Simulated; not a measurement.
# Cu, PBE: a self-consistent calculation at fixed positions

Program: an electronic-structure code (development build), plane waves with its own PAW datasets. The system is an isolated atom, molecule or cluster in a periodic box.

## Input

Lengths are in Å, energies in eV and positions fractional. Keys for the starting density, mixing and convergence are left out.

```yaml
crystal:
  lattice:
    - [8.656329, 0.0, 0.0]
    - [0.0, 8.947233, 0.0]
    - [0.0, 0.0, 8.673193]
  atoms:
    - { symbol: Cu, position: [0.5, 0.5, 0.5], spin: 1.0 }
kpoints:
  mp_grid: { grid: [1, 1, 1], shift: [0.0, 0.0, 0.0] }
magnetization:
  spin_polarized: true
scf:
  occupations: { method: gaussian, width: 0.0436 }
hamiltonian:
  pseudopotentials: { kind: paw }
  xc: pbe
basis:
  ecutwfc: 420
```

## Result

- Free energy: -6621.6607 eV per cell, -6621.6607 eV per atom (its zero depends on the PAW datasets)
- Energy extrapolated to zero smearing: -6621.6607 eV per cell
- Valence electrons: 19
- k-points at the start of the run: 1
- Spin: collinear
- Total spin moment of the cell: about 1.0 μB

Electrons near each atom are the smooth valence density's integral over a sphere (radii in Å: Cu 1.40). The spheres may overlap, only waves up to 11 Å⁻¹ are summed, and the values aren't ionic charges. The spin moments are the program's own, from other spheres that don't overlap.

| Atom | Electrons | Spin moment, μB |
|---|---|---|
| Cu 1 | 17.91 | 0.99 |

Long-wave Fourier components of the smooth valence density, as its integral over the cell times exp(-iG·r), in electrons:

| h k l | d, Å | Re | Im |
|---|---|---|---|
| 0 1 0 | 8.947 | -18.3 | 0.00 |
| 0 0 1 | 8.673 | -18.3 | 0.00 |
| 1 0 0 | 8.656 | -18.3 | 0.00 |
| 0 1 1 | 6.228 | 17.7 | 0.00 |
| 0 1 -1 | 6.228 | 17.7 | 0.00 |
| 1 1 0 | 6.221 | 17.7 | 0.00 |
| 1 -1 0 | 6.221 | 17.7 | 0.00 |
| 1 0 1 | 6.127 | 17.6 | 0.00 |
| 1 0 -1 | 6.127 | 17.6 | 0.00 |
| 1 1 1 | 5.055 | -17.1 | 0.00 |
| 1 1 -1 | 5.055 | -17.1 | 0.00 |
| 1 -1 1 | 5.055 | -17.1 | 0.00 |
| 1 -1 -1 | 5.055 | -17.1 | 0.00 |
| 0 2 0 | 4.474 | 16.6 | 0.00 |

This state isn't known to be the ground state.
